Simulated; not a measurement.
# Hg4Sr4Ca4, r2SCAN: a self-consistent calculation at fixed positions

Program: an electronic-structure code (development build), plane waves with its own PAW datasets. The cell is a known structure type with other elements put in, at an estimated volume, with no exact symmetry. It was generated, and needn't be a real material.

## Input

Lengths are in Å, energies in eV and positions fractional. Keys for the starting density, mixing and convergence are left out.

```yaml
crystal:
  lattice:
    - [8.16695853, -0.00494031, 0.00069667]
    - [-0.00301328, 4.96141489, -0.02540816]
    - [0.00079804, -0.04769273, 9.2934645]
  atoms:
    - { symbol: Hg, position: [0.261616, 0.272746, 0.389023] }
    - { symbol: Hg, position: [0.229417, 0.762238, 0.872922] }
    - { symbol: Hg, position: [0.781228, 0.230775, 0.103267] }
    - { symbol: Hg, position: [0.737991, 0.751862, 0.593997] }
    - { symbol: Sr, position: [0.031066, 0.226857, 0.678138] }
    - { symbol: Sr, position: [0.463522, 0.747259, 0.171581] }
    - { symbol: Sr, position: [0.545528, 0.295268, 0.818805] }
    - { symbol: Sr, position: [0.959946, 0.745514, 0.326793] }
    - { symbol: Ca, position: [0.15238, 0.252131, 0.047614] }
    - { symbol: Ca, position: [0.336891, 0.74038, 0.567924] }
    - { symbol: Ca, position: [0.643459, 0.244209, 0.4181] }
    - { symbol: Ca, position: [0.838756, 0.75906, 0.912854] }
kpoints:
  mp_grid: { grid: [3, 4, 2], shift: [0.5, 0.5, 0.5] }
magnetization:
  spin_polarized: false
scf:
  occupations: { method: gaussian, width: 0.1507 }
  lower_state_search: "off"
hamiltonian:
  pseudopotentials: { kind: paw }
  xc: r2scan
basis:
  ecutwfc: 500
```

## Result

- Free energy: -76822.6096 eV per cell, -6401.8841 eV per atom (its zero depends on the PAW datasets)
- Energy extrapolated to zero smearing: -76822.5180 eV per cell
- Valence electrons: 160
- k-points at the start of the run: 12
- Spin: not polarised

Electrons near each atom are the smooth valence density's integral over a sphere (radii in Å: Hg 1.40, Sr 1.40, Ca 1.40). The spheres may overlap, only waves up to 11 Å⁻¹ are summed, and the values aren't ionic charges.

| Atom | Electrons |
|---|---|
| Hg 1 | 18.69 |
| Hg 2 | 18.71 |
| Hg 3 | 18.69 |
| Hg 4 | 18.71 |
| Sr 5 | 8.03 |
| Sr 6 | 8.00 |
| Sr 7 | 8.01 |
| Sr 8 | 8.02 |
| Ca 9 | 8.44 |
| Ca 10 | 8.46 |
| Ca 11 | 8.45 |
| Ca 12 | 8.46 |

Long-wave Fourier components of the smooth valence density, as its integral over the cell times exp(-iG·r), in electrons:

| h k l | d, Å | Re | Im |
|---|---|---|---|
| 0 0 1 | 9.293 | -1.77 | 2.26 |
| 1 0 0 | 8.167 | 3.13 | 0.41 |
| 1 0 1 | 6.135 | 11.4 | 1.99 |
| 1 0 -1 | 6.134 | 7.60 | -0.76 |
| 0 1 0 | 4.961 | 0.00 | 0.55 |
| 0 0 2 | 4.646 | 15.0 | 4.54 |
| 0 1 -1 | 4.395 | 32.6 | -4.13 |
| 0 1 1 | 4.358 | -25.9 | -2.76 |
| 1 -1 0 | 4.242 | 3.62 | 4.45 |
| 1 1 0 | 4.238 | 3.25 | 2.34 |
| 2 0 0 | 4.083 | -47.8 | 1.06 |
| 1 0 2 | 4.039 | 37.3 | 3.79 |
| 1 0 -2 | 4.038 | -36.2 | 4.30 |
| 1 -1 1 | 3.872 | -22.9 | 1.50 |

This state isn't known to be the ground state.
